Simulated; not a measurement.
# I2O4Sr2Bi2, PBE: a self-consistent calculation at fixed positions

Program: an electronic-structure code (development build), plane waves with its own PAW datasets. The cell is strained, with displaced atoms. It was generated, and needn't be a real material.

## Input

Lengths are in Å, energies in eV and positions fractional. Keys for the starting density, mixing and convergence are left out.

```yaml
crystal:
  lattice:
    - [5.953504, -0.002599, 0.001551]
    - [2.979748, -6.867081, -0.001473]
    - [-0.001515, -0.001906, -5.818164]
  atoms:
    - { symbol: I, position: [0.786382, 0.491205, 0.770661] }
    - { symbol: I, position: [0.268366, 0.495828, 0.244926] }
    - { symbol: O, position: [0.239068, 0.986378, 0.976412] }
    - { symbol: O, position: [0.743579, 0.995445, 0.451562] }
    - { symbol: O, position: [0.754331, 0.972964, 0.028338] }
    - { symbol: O, position: [0.230898, 0.019707, 0.451532] }
    - { symbol: Sr, position: [0.436573, 0.178684, 0.747873] }
    - { symbol: Sr, position: [0.5794, 0.819411, 0.186901] }
    - { symbol: Bi, position: [0.050633, 0.829205, 0.7175] }
    - { symbol: Bi, position: [0.856481, 0.150669, 0.272639] }
kpoints:
  mp_grid: { grid: [4, 3, 3], shift: [0.0, 0.5, 0.5] }
magnetization:
  spin_polarized: false
scf:
  occupations: { method: fermi_dirac }
  lower_state_search: "off"
hamiltonian:
  pseudopotentials: { kind: paw }
  xc: pbe
basis:
  ecutwfc: 420
```

## Result

- Free energy: -49181.9391 eV per cell, -4918.1939 eV per atom (its zero depends on the PAW datasets)
- Energy extrapolated to zero smearing: -49181.9390 eV per cell
- Valence electrons: 108
- k-points at the start of the run: 19
- Spin: not polarised

Electrons near each atom are the smooth valence density's integral over a sphere (radii in Å: I 1.40, O 0.95, Sr 1.40, Bi 1.40). The spheres may overlap, only waves up to 11 Å⁻¹ are summed, and the values aren't ionic charges.

| Atom | Electrons |
|---|---|
| I 1 | 15.13 |
| I 2 | 15.13 |
| O 3 | 5.55 |
| O 4 | 5.81 |
| O 5 | 5.71 |
| O 6 | 5.53 |
| Sr 7 | 8.05 |
| Sr 8 | 8.37 |
| Bi 9 | 12.52 |
| Bi 10 | 13.06 |

Long-wave Fourier components of the smooth valence density, as its integral over the cell times exp(-iG·r), in electrons:

| h k l | d, Å | Re | Im |
|---|---|---|---|
| 0 1 0 | 6.866 | 13.3 | 0.61 |
| 0 0 1 | 5.818 | 1.53 | -3.38 |
| 1 1 0 | 5.464 | 7.20 | 7.88 |
| 1 0 0 | 5.460 | 7.65 | 5.87 |
| 0 1 1 | 4.440 | -8.50 | -0.62 |
| 0 1 -1 | 4.437 | 3.30 | 7.60 |
| 1 1 -1 | 3.983 | -16.1 | 1.70 |
| 1 0 -1 | 3.983 | 2.41 | -4.77 |
| 1 1 1 | 3.982 | 7.14 | -9.68 |
| 1 0 1 | 3.980 | -11.2 | 8.53 |
| 1 2 0 | 3.630 | 4.37 | 0.75 |
| 1 -1 0 | 3.627 | -0.52 | 0.17 |
| 0 2 0 | 3.433 | 27.0 | 2.38 |
| 1 2 1 | 3.080 | -41.5 | -4.97 |

This state isn't known to be the ground state.
